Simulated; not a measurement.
# Sn2S8Fe4Ba2, PBEsol: a self-consistent calculation at fixed positions

Program: an electronic-structure code (development build), plane waves with its own PAW datasets. The cell is a known structure type with other elements put in, at an estimated volume. It was generated, and needn't be a real material.

## Input

Lengths are in Å, energies in eV and positions fractional. Keys for the starting density, mixing and convergence are left out.

```yaml
crystal:
  lattice:
    - [-10.771509, 0.0, 0.0]
    - [0.0, -5.428449, 3.264152]
    - [0.0, 5.428449, 3.264152]
  atoms:
    - { symbol: Sn, position: [0.75, 0.43886, 0.73406] }
    - { symbol: Sn, position: [0.25, 0.73406, 0.43886] }
    - { symbol: S, position: [0.75, 0.10935, 0.32845] }
    - { symbol: S, position: [0.25, 0.32845, 0.10935] }
    - { symbol: S, position: [0.75, 0.80437, 0.68683] }
    - { symbol: S, position: [0.25, 0.68683, 0.80437] }
    - { symbol: S, position: [0.92831, 0.48902, 0.99398] }
    - { symbol: S, position: [0.07169, 0.99398, 0.48902] }
    - { symbol: S, position: [0.57169, 0.48902, 0.99398] }
    - { symbol: S, position: [0.42831, 0.99398, 0.48902] }
    - { symbol: Fe, position: [0.87149, 0.80095, 0.37145] }
    - { symbol: Fe, position: [0.12851, 0.37145, 0.80095] }
    - { symbol: Fe, position: [0.62851, 0.80095, 0.37145] }
    - { symbol: Fe, position: [0.37149, 0.37145, 0.80095] }
    - { symbol: Ba, position: [0.0, 0.99921, 0.99921] }
    - { symbol: Ba, position: [0.5, 0.99921, 0.99921] }
kpoints:
  mp_grid: { grid: [2, 3, 3], shift: [0.0, 0.5, 0.5] }
magnetization:
  spin_polarized: false
scf:
  occupations: { method: fermi_dirac }
  lower_state_search: "off"
hamiltonian:
  pseudopotentials: { kind: paw }
  xc: pbesol
basis:
  ecutwfc: 420
```

## Result

- Free energy: -48506.2530 eV per cell, -3031.6408 eV per atom (its zero depends on the PAW datasets)
- Energy extrapolated to zero smearing: -48505.8056 eV per cell
- Valence electrons: 160
- k-points at the start of the run: 8
- Spin: not polarised

Electrons near each atom are the smooth valence density's integral over a sphere (radii in Å: Sn 1.40, S 1.32, Fe 1.40, Ba 1.40). The spheres may overlap, only waves up to 11 Å⁻¹ are summed, and the values aren't ionic charges.

| Atom | Electrons |
|---|---|
| Sn 1 | 12.38 |
| Sn 2 | 12.38 |
| S 3 | 5.30 |
| S 4 | 5.30 |
| S 5 | 5.37 |
| S 6 | 5.37 |
| S 7 | 5.36 |
| S 8 | 5.36 |
| S 9 | 5.36 |
| S 10 | 5.36 |
| Fe 11 | 15.55 |
| Fe 12 | 15.55 |
| Fe 13 | 15.55 |
| Fe 14 | 15.55 |
| Ba 15 | 7.35 |
| Ba 16 | 7.35 |

Long-wave Fourier components of the smooth valence density, as its integral over the cell times exp(-iG·r), in electrons:

| h k l | d, Å | Re | Im |
|---|---|---|---|
| 0 0 1 | 5.595 | -7.45 | 15.1 |
| 0 1 0 | 5.595 | -7.45 | 15.1 |
| 0 1 -1 | 5.428 | -54.3 | 0.00 |
| 2 0 0 | 5.386 | -18.9 | 0.00 |
| 1 0 1 | 4.965 | 19.4 | -12.1 |
| 1 0 -1 | 4.965 | -19.4 | -12.1 |
| 1 1 0 | 4.965 | -19.4 | 12.1 |
| 1 -1 0 | 4.965 | 19.4 | 12.1 |
| 1 1 -1 | 4.848 | -6.19 | 0.00 |
| 1 -1 1 | 4.848 | 6.19 | 0.00 |
| 2 0 1 | 3.880 | 19.6 | -7.56 |
| 2 0 -1 | 3.880 | 19.6 | 7.56 |
| 2 1 0 | 3.880 | 19.6 | -7.56 |
| 2 -1 0 | 3.880 | 19.6 | 7.56 |

This state isn't known to be the ground state.
